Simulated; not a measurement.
# Sn2Ge6P6, a composed functional: a self-consistent calculation at fixed positions

Program: an electronic-structure code (development build), plane waves with its own PAW datasets. The cell is a known structure type with other elements put in, then strained and with its atoms displaced. It was generated, and needn't be a real material.

## Input

Lengths are in Å, energies in eV and positions fractional. Keys for the starting density, mixing and convergence are left out.

```yaml
crystal:
  lattice:
    - [3.763627, -0.018243, -0.009539]
    - [-0.042276, 8.232732, 0.040263]
    - [-0.02717, 0.049483, 10.837862]
  atoms:
    - { symbol: Sn, position: [0.035281, 0.397574, 0.010938] }
    - { symbol: Sn, position: [0.951628, 0.668193, 0.512295] }
    - { symbol: Ge, position: [0.464849, 0.174751, 0.43586] }
    - { symbol: Ge, position: [0.451385, 0.828184, 0.897868] }
    - { symbol: Ge, position: [0.027155, 0.718205, 0.19207] }
    - { symbol: Ge, position: [0.996155, 0.326652, 0.744094] }
    - { symbol: Ge, position: [0.026488, 0.002437, 0.142268] }
    - { symbol: Ge, position: [0.987876, 0.993545, 0.670659] }
    - { symbol: P, position: [0.973599, 0.272081, 0.276799] }
    - { symbol: P, position: [0.057937, 0.747124, 0.749349] }
    - { symbol: P, position: [0.542726, 0.086556, 0.99291] }
    - { symbol: P, position: [0.500025, 0.944094, 0.507217] }
    - { symbol: P, position: [0.559687, 0.634582, 0.084345] }
    - { symbol: P, position: [0.477934, 0.36654, 0.573821] }
kpoints:
  mp_grid: { grid: [5, 3, 2], shift: [0.0, 0.5, 0.5] }
magnetization:
  spin_polarized: false
scf:
  occupations: { method: fermi_dirac }
  lower_state_search: "off"
hamiltonian:
  pseudopotentials: { kind: paw }
  xc: { exchange: b88, correlation: pbe }
basis:
  ecutwfc: 420
```

## Result

- Free energy: -42467.2079 eV per cell, -3033.3720 eV per atom (its zero depends on the PAW datasets)
- Energy extrapolated to zero smearing: -42467.1121 eV per cell
- Valence electrons: 142
- k-points at the start of the run: 15
- Spin: not polarised

Electrons near each atom are the smooth valence density's integral over a sphere (radii in Å: Sn 1.40, Ge 1.40, P 1.39). The spheres may overlap, only waves up to 11 Å⁻¹ are summed, and the values aren't ionic charges.

| Atom | Electrons |
|---|---|
| Sn 1 | 12.06 |
| Sn 2 | 12.07 |
| Ge 3 | 13.30 |
| Ge 4 | 12.90 |
| Ge 5 | 13.10 |
| Ge 6 | 12.57 |
| Ge 7 | 12.82 |
| Ge 8 | 12.90 |
| P 9 | 4.15 |
| P 10 | 4.62 |
| P 11 | 4.36 |
| P 12 | 4.75 |
| P 13 | 4.63 |
| P 14 | 4.50 |

Long-wave Fourier components of the smooth valence density, as its integral over the cell times exp(-iG·r), in electrons:

| h k l | d, Å | Re | Im |
|---|---|---|---|
| 0 0 1 | 10.837 | 3.74 | 5.28 |
| 0 1 0 | 8.232 | 14.5 | 4.18 |
| 0 1 1 | 6.585 | 1.57 | 8.71 |
| 0 1 -1 | 6.526 | -7.92 | 8.27 |
| 0 0 2 | 5.419 | 8.18 | -18.9 |
| 0 1 2 | 4.546 | 0.51 | -5.63 |
| 0 1 -2 | 4.507 | -12.8 | 3.77 |
| 0 2 0 | 4.116 | -12.3 | 6.59 |
| 0 2 1 | 3.860 | -16.6 | 24.1 |
| 0 2 -1 | 3.836 | 29.7 | 19.0 |
| 1 0 0 | 3.763 | 35.4 | -6.59 |
| 0 0 3 | 3.612 | -13.7 | -10.5 |
| 1 0 -1 | 3.561 | 7.88 | -5.39 |
| 1 0 1 | 3.550 | 4.72 | -5.84 |

This state isn't known to be the ground state.
